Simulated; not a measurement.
# Er2Ag4, PBE +U: a self-consistent calculation at fixed positions

Program: an electronic-structure code (development build), plane waves with its own PAW datasets. The cell matches entry 1509791 of the Crystallography Open Database, at 1.020 times its volume per atom.

## Input

Lengths are in Å, energies in eV and positions fractional. Keys for the starting density, mixing and convergence are left out.

```yaml
crystal:
  lattice:
    - [0.0, 3.69233436, 0.0]
    - [1.84616718, -1.84616718, 4.60988147]
    - [-3.69233436, 0.0, 9.21976293]
  atoms:
    - { symbol: Er, position: [0.0, 0.0, 0.0], spin: 3.0 }
    - { symbol: Er, position: [0.5, 0.0, 0.5], spin: -3.0 }
    - { symbol: Ag, position: [0.1665, 0.333, 0.1665] }
    - { symbol: Ag, position: [0.6665, 0.333, 0.6665] }
    - { symbol: Ag, position: [0.3335, 0.667, 0.3335] }
    - { symbol: Ag, position: [0.8335, 0.667, 0.8335] }
kpoints:
  mp_grid: { grid: [6, 5, 3], shift: [0.5, 0.0, 0.0] }
magnetization:
  spin_polarized: true
scf:
  occupations: { method: fermi_dirac, width: 0.1374 }
hamiltonian:
  pseudopotentials: { kind: paw }
  xc: pbe
  hubbard:
    projectors: all-electron-ortho-atomic
    sites: [{ species: Er, l: f, u_eff: 5.76 }]
basis:
  ecutwfc: 420
```

## Result

- Free energy: -54537.1831 eV per cell, -9089.5305 eV per atom (its zero depends on the PAW datasets)
- Energy extrapolated to zero smearing: -54537.0824 eV per cell
- Valence electrons: 120
- k-points at the start of the run: 45
- Spin: collinear
- Total spin moment of the cell: about 0.0 μB

Electrons near each atom are the smooth valence density's integral over a sphere (radii in Å: Er 1.40, Ag 1.40). The spheres may overlap, only waves up to 11 Å⁻¹ are summed, and the values aren't ionic charges. The spin moments are the program's own, from other spheres that don't overlap.

| Atom | Electrons | Spin moment, μB |
|---|---|---|
| Er 1 | 19.81 | 2.98 |
| Er 2 | 19.81 | -2.98 |
| Ag 3 | 18.11 | 0.00 |
| Ag 4 | 18.11 | 0.00 |
| Ag 5 | 18.11 | 0.00 |
| Ag 6 | 18.11 | 0.00 |

Long-wave Fourier components of the smooth valence density, as its integral over the cell times exp(-iG·r), in electrons:

| h k l | d, Å | Re | Im |
|---|---|---|---|
| 0 1 2 | 4.610 | 3.79 | 0.00 |
| 0 1 0 | 3.428 | 3.53 | 0.00 |
| 1 0 1 | 3.428 | 3.53 | 0.00 |
| 1 -1 -1 | 3.428 | 3.53 | 0.00 |
| 0 0 2 | 3.428 | 3.53 | 0.00 |
| 1 0 -1 | 2.611 | 70.9 | 0.00 |
| 1 -1 1 | 2.611 | 70.9 | 0.00 |
| 0 2 2 | 2.362 | 64.5 | 0.00 |
| 1 1 3 | 2.362 | 64.5 | 0.00 |
| 1 -2 -3 | 2.362 | 64.5 | 0.00 |
| 0 1 4 | 2.362 | 64.5 | 0.00 |
| 0 2 4 | 2.305 | 3.78 | 0.00 |
| 1 1 1 | 2.272 | 3.60 | 0.00 |
| 1 -2 -1 | 2.272 | 3.60 | 0.00 |

This state isn't known to be the ground state. An open f shell has many self-consistent states, and a run often ends in a higher one.
